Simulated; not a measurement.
# NiLi2S2, revPBE with spin-orbit coupling: a self-consistent calculation at fixed positions

Program: an electronic-structure code (development build), plane waves with its own PAW datasets. The cell is a known structure type with other elements put in, at an estimated volume. It was generated, and needn't be a real material.

## Input

Lengths are in Å, energies in eV and positions fractional. Keys for the starting density, mixing and convergence are left out.

```yaml
crystal:
  lattice:
    - [0.0, 3.215295, 0.0]
    - [4.33064, 0.0, 0.0]
    - [2.16532, 1.607647, -5.221527]
  atoms:
    - { symbol: Ni, position: [0.0, 0.5, 0.0], spin: 2, spin_axis: [0.36845, 0.27356, -0.88849] }
    - { symbol: Li, position: [0.293, 0.793, 0.414] }
    - { symbol: Li, position: [0.707, 0.207, 0.586] }
    - { symbol: S, position: [0.356, 0.356, 0.288] }
    - { symbol: S, position: [0.644, 0.644, 0.712] }
kpoints:
  mp_grid: { grid: [6, 5, 4], shift: [0.0, 0.5, 0.5] }
magnetization:
  noncollinear: true
  spin_orbit: true
scf:
  occupations: { method: methfessel_paxton, width: 0.0384 }
hamiltonian:
  pseudopotentials: { kind: paw_fr }
  xc: revpbe
basis:
  ecutwfc: 420
```

## Result

- Free energy: -8066.7270 eV per cell, -1613.3454 eV per atom (its zero depends on the PAW datasets)
- Energy extrapolated to zero smearing: -8066.7270 eV per cell
- Valence electrons: 36
- k-points at the start of the run: 60
- Spin: spinor wavefunctions, with every site's spin moment under 0.01 μB

Electrons near each atom are the smooth valence density's integral over a sphere (radii in Å: Ni 1.38, Li 1.40, S 1.32). The spheres may overlap, only waves up to 11 Å⁻¹ are summed, and the values aren't ionic charges.

| Atom | Electrons |
|---|---|
| Ni 1 | 18.04 |
| Li 2 | 3.41 |
| Li 3 | 3.41 |
| S 4 | 5.64 |
| S 5 | 5.64 |

Long-wave Fourier components of the smooth valence density, as its integral over the cell times exp(-iG·r), in electrons:

| h k l | d, Å | Re | Im |
|---|---|---|---|
| 0 0 1 | 5.221 | 9.84 | 0.00 |
| 0 1 0 | 4.000 | -18.8 | 0.00 |
| 0 1 1 | 4.000 | -18.8 | 0.00 |
| 1 0 0 | 3.073 | 9.32 | 0.00 |
| 1 0 1 | 3.073 | 9.32 | 0.00 |
| 0 1 2 | 2.713 | -11.4 | 0.00 |
| 0 1 -1 | 2.713 | -11.4 | 0.00 |
| 0 0 2 | 2.611 | 10.8 | 0.00 |
| 1 1 1 | 2.582 | -12.1 | 0.00 |
| 1 -1 0 | 2.582 | -12.1 | 0.00 |
| 1 0 -1 | 2.362 | 17.2 | 0.00 |
| 1 0 2 | 2.362 | 17.2 | 0.00 |
| 1 1 0 | 2.314 | -9.68 | 0.00 |
| 1 -1 -1 | 2.314 | -9.68 | 0.00 |

This state isn't known to be the ground state.
